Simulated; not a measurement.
# La2O3, r2SCAN: a self-consistent calculation at fixed positions

Program: an electronic-structure code (development build), plane waves with its own PAW datasets. The cell is a known structure type with other elements put in, at an estimated volume. It was generated, and needn't be a real material.

## Input

Lengths are in Å, energies in eV and positions fractional. Keys for the starting density, mixing and convergence are left out.

```yaml
crystal:
  lattice:
    - [3.969282, 0.0, 0.0]
    - [-1.984641, 3.437502, 0.0]
    - [0.0, 0.0, 6.21234]
  atoms:
    - { symbol: La, position: [0.3333, 0.6667, 0.25] }
    - { symbol: La, position: [0.6667, 0.3333, 0.75] }
    - { symbol: O, position: [0.25, 0.25, 0.0] }
    - { symbol: O, position: [0.75, 0.0, 0.0] }
    - { symbol: O, position: [0.0, 0.75, 0.0] }
kpoints:
  mp_grid: { grid: [5, 5, 3], shift: [0.0, 0.0, 0.5] }
magnetization:
  spin_polarized: false
scf:
  occupations: { method: cold, width: 0.0179 }
  lower_state_search: "off"
hamiltonian:
  pseudopotentials: { kind: paw }
  xc: r2scan
basis:
  ecutwfc: 500
```

## Result

- Free energy: -14230.3977 eV per cell, -2846.0795 eV per atom (its zero depends on the PAW datasets)
- Energy extrapolated to zero smearing: -14230.3968 eV per cell
- Valence electrons: 40
- k-points at the start of the run: 24
- Spin: not polarised

Electrons near each atom are the smooth valence density's integral over a sphere (radii in Å: La 1.40, O 0.95). The spheres may overlap, only waves up to 11 Å⁻¹ are summed, and the values aren't ionic charges.

| Atom | Electrons |
|---|---|
| La 1 | 8.56 |
| La 2 | 8.56 |
| O 3 | 5.77 |
| O 4 | 5.77 |
| O 5 | 5.77 |

Long-wave Fourier components of the smooth valence density, as its integral over the cell times exp(-iG·r), in electrons:

| h k l | d, Å | Re | Im |
|---|---|---|---|
| 0 0 1 | 6.212 | 17.0 | 0.00 |
| 0 1 0 | 3.438 | -0.23 | 0.00 |
| 1 0 0 | 3.438 | -0.23 | 0.00 |
| 1 -1 0 | 3.438 | -0.24 | 0.00 |
| 0 0 2 | 3.106 | 5.31 | 0.00 |
| 0 1 1 | 3.008 | 11.3 | 0.00 |
| 0 1 -1 | 3.008 | -2.94 | 0.00 |
| 1 0 1 | 3.008 | -2.94 | 0.00 |
| 1 0 -1 | 3.008 | 11.3 | 0.00 |
| 1 -1 1 | 3.008 | 11.3 | 0.00 |
| 1 -1 -1 | 3.008 | -2.94 | 0.00 |
| 0 1 2 | 2.305 | 5.65 | 0.00 |
| 0 1 -2 | 2.305 | 5.87 | 0.00 |
| 1 0 2 | 2.305 | 5.87 | 0.00 |

This state isn't known to be the ground state.
